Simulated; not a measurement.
# Cu2Sc2O4, PBE +U with spin-orbit coupling: a self-consistent calculation at fixed positions

Program: an electronic-structure code (development build), plane waves with its own PAW datasets. The cell matches entry 4000165 of the Crystallography Open Database, at 0.974 times its volume per atom.

## Input

Lengths are in Å, energies in eV and positions fractional. Keys for the starting density, mixing and convergence are left out.

```yaml
crystal:
  lattice:
    - [1.601609, 2.774067, 0.0]
    - [-1.601609, 2.774067, 0.0]
    - [0.0, 0.0, 11.318068]
  atoms:
    - { symbol: Cu, position: [0.3333, 0.3334, 0.25], spin: 1, spin_axis: [0.0, 0.0, 1.0] }
    - { symbol: Cu, position: [0.6666, 0.6667, 0.75], spin: 1, spin_axis: [0.0, 0.0, 1.0] }
    - { symbol: Sc, position: [0.0, 0.0, 0.0] }
    - { symbol: Sc, position: [0.0, 0.0, 0.5] }
    - { symbol: O, position: [0.3333, 0.3334, 0.08976] }
    - { symbol: O, position: [0.6666, 0.6667, 0.58976] }
    - { symbol: O, position: [0.3333, 0.3334, 0.41024] }
    - { symbol: O, position: [0.6667, 0.6667, 0.91024] }
kpoints:
  mp_grid: { grid: [6, 6, 2], shift: [0.0, 0.0, 0.0] }
magnetization:
  noncollinear: true
  spin_orbit: true
scf:
  occupations: { method: fermi_dirac, width: 0.15 }
hamiltonian:
  pseudopotentials: { kind: paw_fr }
  xc: pbe
  hubbard:
    projectors: all-electron-ortho-atomic
    sites: [{ species: Cu, l: d, u_eff: 1.18 }]
basis:
  ecutwfc: 420
```

## Result

- Free energy: -19801.2038 eV per cell, -2475.1505 eV per atom (its zero depends on the PAW datasets)
- Energy extrapolated to zero smearing: -19801.2036 eV per cell
- Valence electrons: 84
- k-points at the start of the run: 72
- Spin: spinor wavefunctions, with every site's spin moment under 0.01 μB

Electrons near each atom are the smooth valence density's integral over a sphere (radii in Å: Cu 1.40, Sc 1.40, O 0.95). The spheres may overlap, only waves up to 11 Å⁻¹ are summed, and the values aren't ionic charges.

| Atom | Electrons |
|---|---|
| Cu 1 | 19.10 |
| Cu 2 | 19.10 |
| Sc 3 | 10.03 |
| Sc 4 | 10.03 |
| O 5 | 5.79 |
| O 6 | 5.79 |
| O 7 | 5.79 |
| O 8 | 5.79 |

Eigenvalues of the Hubbard occupation matrices (spin and orbital together):

- Cu 1 3d: 0.85 0.85 0.99 0.99 0.99 0.99 1.00 1.00 1.00 1.00
- Cu 2 3d: 0.85 0.85 0.99 0.99 0.99 0.99 1.00 1.00 1.00 1.00

Long-wave Fourier components of the smooth valence density, as its integral over the cell times exp(-iG·r), in electrons:

| h k l | d, Å | Re | Im |
|---|---|---|---|
| 0 0 2 | 5.659 | -7.20 | 0.00 |
| 0 0 4 | 2.829 | 29.5 | 0.00 |
| 0 1 0 | 2.774 | -10.8 | 0.01 |
| 1 0 0 | 2.774 | -10.8 | -0.01 |
| 1 1 0 | 2.774 | -10.8 | 0.00 |
| 0 1 1 | 2.694 | -31.6 | 0.01 |
| 0 1 -1 | 2.694 | 31.6 | -0.01 |
| 1 0 1 | 2.694 | -31.6 | -0.01 |
| 1 0 -1 | 2.694 | 31.6 | 0.01 |
| 1 1 1 | 2.694 | 31.6 | 0.00 |
| 1 1 -1 | 2.694 | -31.6 | 0.00 |
| 0 1 2 | 2.491 | 20.5 | 0.00 |
| 0 1 -2 | 2.491 | 20.5 | 0.00 |
| 1 0 2 | 2.491 | 20.5 | 0.01 |

This state isn't known to be the ground state.
